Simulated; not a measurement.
# N8As2Dy2, PBE: a self-consistent calculation at fixed positions

Program: an electronic-structure code (development build), plane waves with its own PAW datasets. The cell is a known structure type with other elements put in, then strained and with its atoms displaced. It was generated, and needn't be a real material.

## Input

Lengths are in Å, energies in eV and positions fractional. Keys for the starting density, mixing and convergence are left out.

```yaml
crystal:
  lattice:
    - [-3.623643, 3.53133, 2.98474]
    - [3.563708, -3.737643, 3.148742]
    - [3.536953, 3.650953, -3.215893]
  atoms:
    - { symbol: "N", position: [0.504575, 0.318808, 0.180245] }
    - { symbol: "N", position: [0.07706, 0.400885, 0.331724] }
    - { symbol: "N", position: [0.138648, 0.326138, 0.812856] }
    - { symbol: "N", position: [0.057251, 0.73714, 0.649905] }
    - { symbol: "N", position: [0.241004, 0.920084, 0.323055] }
    - { symbol: "N", position: [0.669489, 0.482518, 0.825148] }
    - { symbol: "N", position: [0.591053, 0.940042, 0.663559] }
    - { symbol: "N", position: [0.689922, 0.85535, 0.190066] }
    - { symbol: As, position: [0.497471, 0.497633, 0.979957] }
    - { symbol: As, position: [0.227628, 0.719963, 0.479657] }
    - { symbol: Dy, position: [0.988445, 0.98779, 0.987469] }
    - { symbol: Dy, position: [0.736114, 0.242732, 0.495233] }
kpoints:
  mp_grid: { grid: [4, 4, 4], shift: [0.5, 0.5, 0.0] }
magnetization:
  spin_polarized: false
scf:
  occupations: { method: fermi_dirac }
  lower_state_search: "off"
hamiltonian:
  pseudopotentials: { kind: paw }
  xc: pbe
basis:
  ecutwfc: 420
```

## Result

- Free energy: -33974.2806 eV per cell, -2831.1900 eV per atom (its zero depends on the PAW datasets)
- Energy extrapolated to zero smearing: -33973.7063 eV per cell
- Valence electrons: 110
- k-points at the start of the run: 32
- Spin: not polarised

Electrons near each atom are the smooth valence density's integral over a sphere (radii in Å: N 1.02, As 1.40, Dy 1.40). The spheres may overlap, only waves up to 11 Å⁻¹ are summed, and the values aren't ionic charges.

| Atom | Electrons |
|---|---|
| N 1 | 4.69 |
| N 2 | 5.34 |
| N 3 | 4.96 |
| N 4 | 4.99 |
| N 5 | 4.82 |
| N 6 | 5.15 |
| N 7 | 4.96 |
| N 8 | 4.91 |
| As 9 | 17.04 |
| As 10 | 17.74 |
| Dy 11 | 17.97 |
| Dy 12 | 18.16 |

Long-wave Fourier components of the smooth valence density, as its integral over the cell times exp(-iG·r), in electrons:

| h k l | d, Å | Re | Im |
|---|---|---|---|
| 1 -1 0 | 5.109 | -0.97 | -0.77 |
| 0 0 1 | 4.981 | -1.87 | 0.25 |
| 0 1 -1 | 4.816 | 1.65 | 3.75 |
| 1 0 -1 | 4.684 | 2.70 | -0.62 |
| 0 1 0 | 4.590 | 0.62 | -2.34 |
| 1 0 0 | 4.511 | 3.33 | 3.88 |
| 1 -1 1 | 3.584 | 55.9 | 3.28 |
| 1 -1 -1 | 3.549 | 55.7 | -3.79 |
| 1 1 -1 | 3.061 | 0.71 | -3.77 |
| 1 -2 1 | 2.920 | -3.47 | -5.24 |
| 0 1 -2 | 2.894 | -2.51 | 6.09 |
| 1 -2 0 | 2.858 | -0.89 | 1.68 |
| 1 0 -2 | 2.856 | -3.51 | -1.77 |
| 2 -1 -1 | 2.832 | -4.48 | -2.39 |

This state isn't known to be the ground state.
